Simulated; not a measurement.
# F6La2Br2Pd2, r2SCAN: a self-consistent calculation at fixed positions

Program: an electronic-structure code (development build), plane waves with its own PAW datasets. The cell is a stack of two films. It was generated, and needn't be a real material.

## Input

Lengths are in Å, energies in eV and positions fractional. Keys for the starting density, mixing and convergence are left out.

```yaml
crystal:
  lattice:
    - [3.855584, -0.015853, 0.04008]
    - [0.842154, -3.391944, 0.020788]
    - [0.147165, -0.050237, 14.130828]
  atoms:
    - { symbol: F, position: [0.089483, 0.807406, 0.209196] }
    - { symbol: F, position: [0.570078, 0.574186, 0.450245] }
    - { symbol: F, position: [0.829962, 0.443387, 0.089043] }
    - { symbol: F, position: [0.334997, 0.186671, 0.329515] }
    - { symbol: La, position: [0.448233, 0.11865, 0.148529] }
    - { symbol: La, position: [0.949567, 0.876612, 0.389543] }
    - { symbol: F, position: [0.21222, 0.754197, 0.029944] }
    - { symbol: F, position: [0.70012, 0.501603, 0.2723] }
    - { symbol: Br, position: [0.494493, 0.774532, 0.69492] }
    - { symbol: Br, position: [0.501273, 0.768079, 0.932236] }
    - { symbol: Pd, position: [0.980245, 0.263077, 0.575553] }
    - { symbol: Pd, position: [0.992839, 0.259747, 0.814408] }
kpoints:
  mp_grid: { grid: [5, 5, 2], shift: [0.0, 0.5, 0.0] }
magnetization:
  spin_polarized: false
scf:
  occupations: { method: gaussian, width: 0.0101 }
  lower_state_search: "off"
hamiltonian:
  pseudopotentials: { kind: paw }
  xc: r2scan
basis:
  ecutwfc: 500
```

## Result

- Free energy: -36954.5504 eV per cell, -3079.5459 eV per atom (its zero depends on the PAW datasets)
- Energy extrapolated to zero smearing: -36954.5504 eV per cell
- Valence electrons: 114
- k-points at the start of the run: 26
- Spin: not polarised

Electrons near each atom are the smooth valence density's integral over a sphere (radii in Å: F 0.96, La 1.40, Br 1.40, Pd 1.40). The spheres may overlap, only waves up to 11 Å⁻¹ are summed, and the values aren't ionic charges.

| Atom | Electrons |
|---|---|
| F 1 | 6.84 |
| F 2 | 6.79 |
| F 3 | 6.80 |
| F 4 | 6.83 |
| La 5 | 8.28 |
| La 6 | 8.30 |
| F 7 | 6.84 |
| F 8 | 6.79 |
| Br 9 | 6.06 |
| Br 10 | 6.51 |
| Pd 11 | 17.07 |
| Pd 12 | 16.97 |

Long-wave Fourier components of the smooth valence density, as its integral over the cell times exp(-iG·r), in electrons:

| h k l | d, Å | Re | Im |
|---|---|---|---|
| 0 0 1 | 14.128 | -3.16 | -8.31 |
| 0 0 2 | 7.064 | -4.82 | -0.96 |
| 0 0 3 | 4.709 | -8.29 | -0.46 |
| 1 0 0 | 3.738 | 18.2 | 1.65 |
| 1 0 1 | 3.630 | -4.45 | 7.32 |
| 1 0 -1 | 3.597 | -2.51 | -19.3 |
| 0 0 4 | 3.532 | -5.55 | -20.1 |
| 0 1 0 | 3.388 | -5.93 | -12.1 |
| 1 0 2 | 3.329 | -1.35 | -3.63 |
| 0 1 1 | 3.300 | 14.6 | 9.71 |
| 0 1 -1 | 3.290 | -12.8 | 8.05 |
| 1 0 -2 | 3.279 | -1.62 | 4.80 |
| 0 1 2 | 3.063 | -5.38 | 7.92 |
| 0 1 -2 | 3.047 | -2.99 | 5.38 |

This state isn't known to be the ground state.
